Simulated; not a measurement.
# Sr2Ni2Pt4Fe, r2SCAN: a self-consistent calculation at fixed positions

Program: an electronic-structure code (development build), plane waves with its own PAW datasets. The cell is a crystal's, with a point defect. It was generated, and needn't be a real material.

## Input

Lengths are in Å, energies in eV and positions fractional. Keys for the starting density, mixing and convergence are left out.

```yaml
crystal:
  lattice:
    - [4.022871, 0.014055, 0.050254]
    - [1.979325, -9.222185, 0.055251]
    - [-0.054941, 0.014416, -4.391489]
  atoms:
    - { symbol: Sr, position: [0.335593, 0.343934, 0.718682] }
    - { symbol: Sr, position: [0.652489, 0.675925, 0.254826] }
    - { symbol: Ni, position: [0.057881, 0.882148, 0.756173] }
    - { symbol: Ni, position: [0.929157, 0.117568, 0.241891] }
    - { symbol: Pt, position: [0.936684, 0.105204, 0.755396] }
    - { symbol: Pt, position: [0.05603, 0.893063, 0.252943] }
    - { symbol: Pt, position: [0.173847, 0.641713, 0.739881] }
    - { symbol: Pt, position: [0.832895, 0.365968, 0.23939] }
    - { symbol: Fe, position: [0.489636, 0.978722, 0.714839] }
kpoints:
  mp_grid: { grid: [5, 2, 4], shift: [0.0, 0.0, 0.5] }
magnetization:
  spin_polarized: false
scf:
  occupations: { method: fermi_dirac, width: 0.1373 }
  lower_state_search: "off"
hamiltonian:
  pseudopotentials: { kind: paw }
  xc: r2scan
basis:
  ecutwfc: 500
```

## Result

- Free energy: -73427.3538 eV per cell, -8158.5949 eV per atom (its zero depends on the PAW datasets)
- Energy extrapolated to zero smearing: -73427.0383 eV per cell
- Valence electrons: 144
- k-points at the start of the run: 20
- Spin: not polarised

Electrons near each atom are the smooth valence density's integral over a sphere (radii in Å: Sr 1.40, Ni 1.38, Pt 1.40, Fe 1.40). The spheres may overlap, only waves up to 11 Å⁻¹ are summed, and the values aren't ionic charges.

| Atom | Electrons |
|---|---|
| Sr 1 | 8.23 |
| Sr 2 | 8.24 |
| Ni 3 | 19.53 |
| Ni 4 | 18.92 |
| Pt 5 | 17.86 |
| Pt 6 | 17.64 |
| Pt 7 | 17.18 |
| Pt 8 | 17.12 |
| Fe 9 | 16.08 |

Long-wave Fourier components of the smooth valence density, as its integral over the cell times exp(-iG·r), in electrons:

| h k l | d, Å | Re | Im |
|---|---|---|---|
| 0 1 0 | 9.229 | 36.5 | 3.32 |
| 0 2 0 | 4.614 | 11.5 | 4.78 |
| 0 0 1 | 4.390 | -2.80 | 12.9 |
| 0 1 -1 | 3.975 | 14.7 | -14.0 |
| 0 1 1 | 3.954 | -16.6 | 11.1 |
| 1 0 0 | 3.936 | 45.7 | 0.31 |
| 1 1 0 | 3.924 | 45.2 | -0.97 |
| 1 -1 0 | 3.377 | -1.33 | 2.44 |
| 1 2 0 | 3.356 | 3.66 | -2.22 |
| 0 2 -1 | 3.191 | -7.53 | -12.1 |
| 0 2 1 | 3.170 | 3.85 | 10.6 |
| 0 3 0 | 3.076 | 13.3 | 1.14 |
| 1 0 -1 | 2.965 | -25.7 | 13.3 |
| 1 1 -1 | 2.964 | 32.8 | 8.27 |

This state isn't known to be the ground state.
